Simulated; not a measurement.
# Si2Cr2, PBE: a self-consistent calculation at fixed positions

Program: an electronic-structure code (development build), plane waves with its own PAW datasets. The cell is a crystal's, with a point defect. It was generated, and needn't be a real material.

## Input

Lengths are in Å, energies in eV and positions fractional. Keys for the starting density, mixing and convergence are left out.

```yaml
crystal:
  lattice:
    - [-0.012447, 3.854337, -0.002469]
    - [3.861052, -0.012447, -0.007177]
    - [1.933938, 1.924259, -5.261453]
  atoms:
    - { symbol: Si, position: [0.3683, 0.350664, 0.176981] }
    - { symbol: Si, position: [0.547751, 0.574668, 0.81424] }
    - { symbol: Cr, position: [0.783771, 0.258871, 0.479246] }
    - { symbol: Cr, position: [0.224731, 0.770881, 0.561127] }
kpoints:
  mp_grid: { grid: [5, 5, 4], shift: [0.0, 0.5, 0.0] }
magnetization:
  spin_polarized: false
scf:
  occupations: { method: fermi_dirac }
  lower_state_search: "off"
hamiltonian:
  pseudopotentials: { kind: paw }
  xc: pbe
basis:
  ecutwfc: 420
```

## Result

- Free energy: -8022.0693 eV per cell, -2005.5173 eV per atom (its zero depends on the PAW datasets)
- Energy extrapolated to zero smearing: -8021.9822 eV per cell
- Valence electrons: 36
- k-points at the start of the run: 51
- Spin: not polarised

Electrons near each atom are the smooth valence density's integral over a sphere (radii in Å: Si 1.40, Cr 1.40). The spheres may overlap, only waves up to 11 Å⁻¹ are summed, and the values aren't ionic charges.

| Atom | Electrons |
|---|---|
| Si 1 | 3.72 |
| Si 2 | 3.95 |
| Cr 3 | 13.31 |
| Cr 4 | 13.41 |

Long-wave Fourier components of the smooth valence density, as the integral over the cell of the density times exp(-iG·r), in electrons:

| h k l | d, Å | Re | Im |
|---|---|---|---|
| 0 0 1 | 5.257 | -20.9 | 3.05 |
| 0 1 1 | 3.629 | -8.93 | 0.52 |
| 1 0 1 | 3.620 | -1.15 | -1.08 |
| 0 1 0 | 3.620 | -1.61 | -0.66 |
| 1 0 0 | 3.617 | 1.21 | -0.86 |
| 1 -1 0 | 2.737 | -15.3 | -0.97 |
| 1 1 1 | 2.719 | -15.3 | 5.14 |
| 0 0 2 | 2.628 | 13.5 | -3.76 |
| 0 1 2 | 2.600 | 8.41 | -2.96 |
| 1 0 2 | 2.595 | -4.97 | 1.64 |
| 1 0 -1 | 2.591 | -6.96 | -0.52 |
| 0 1 -1 | 2.590 | 3.90 | 0.29 |
| 1 -1 -1 | 2.429 | 14.3 | 2.70 |
| 1 -1 1 | 2.426 | 16.1 | -0.93 |

This state isn't known to be the ground state. Spin polarisation was switched off, and a magnetic state may lie much lower.
